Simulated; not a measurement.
# Pt2HTl, HSE06 with spin-orbit coupling: a self-consistent calculation at fixed positions

Program: an electronic-structure code (development build), plane waves with its own PAW datasets. The cell is a known structure type with other elements put in, at an estimated volume. It was generated, and needn't be a real material.

## Input

Lengths are in Å, energies in eV and positions fractional. Keys for the starting density, mixing and convergence are left out.

```yaml
crystal:
  lattice:
    - [2.857488, 0.0, 0.0]
    - [0.0, 2.857488, 0.0]
    - [0.0, 0.0, 7.133866]
  atoms:
    - { symbol: Pt, position: [0.5, 0.5, 0.23] }
    - { symbol: Pt, position: [0.5, 0.5, 0.77] }
    - { symbol: H, position: [0.0, 0.0, 0.0] }
    - { symbol: Tl, position: [0.0, 0.0, 0.5] }
kpoints:
  mp_grid: { grid: [4, 4, 2], shift: [0, 0, 0] }
magnetization:
  noncollinear: true
  spin_orbit: true
scf:
  occupations: { method: fermi_dirac, width: 0.0266 }
hamiltonian:
  pseudopotentials: { kind: paw_fr }
  xc: hse06
basis:
  ecutwfc: 420
```

## Result

The hybrid ran on the mesh above. Its free energy and density were then corrected to a 6×6×3 mesh, by adding the change that a PBE run showed between the two meshes.

- Free energy: -36544.2269 eV per cell, -9136.0567 eV per atom (its zero depends on the PAW datasets)
- Valence electrons: 50
- k-points at the start of the run: 12
- Spin: spinor wavefunctions, with every site's spin moment under 0.01 μB

Electrons near each atom are the smooth valence density's integral over a sphere (radii in Å: Pt 1.40, H 0.66, Tl 1.40). The spheres may overlap, only waves up to 11 Å⁻¹ are summed, and the values aren't ionic charges.

| Atom | Electrons |
|---|---|
| Pt 1 | 16.95 |
| Pt 2 | 16.95 |
| H 3 | 0.42 |
| Tl 4 | 11.65 |

Long-wave Fourier components of the smooth valence density, as its integral over the cell times exp(-iG·r), in electrons:

| h k l | d, Å | Re | Im |
|---|---|---|---|
| 0 0 1 | 7.134 | -6.38 | 0.00 |
| 0 0 2 | 3.567 | -15.4 | 0.00 |
| 0 1 0 | 2.857 | -13.6 | 0.00 |
| 1 0 0 | 2.857 | -13.6 | 0.00 |
| 0 1 1 | 2.653 | -7.78 | 0.00 |
| 0 1 -1 | 2.653 | -7.78 | 0.00 |
| 1 0 1 | 2.653 | -7.78 | 0.00 |
| 1 0 -1 | 2.653 | -7.78 | 0.00 |
| 0 0 3 | 2.378 | -10.6 | 0.00 |
| 0 1 2 | 2.230 | 19.8 | 0.00 |
| 0 1 -2 | 2.230 | 19.8 | 0.00 |
| 1 0 2 | 2.230 | 19.8 | 0.00 |
| 1 0 -2 | 2.230 | 19.8 | 0.00 |
| 1 1 0 | 2.021 | 17.2 | 0.00 |

This state isn't known to be the ground state.
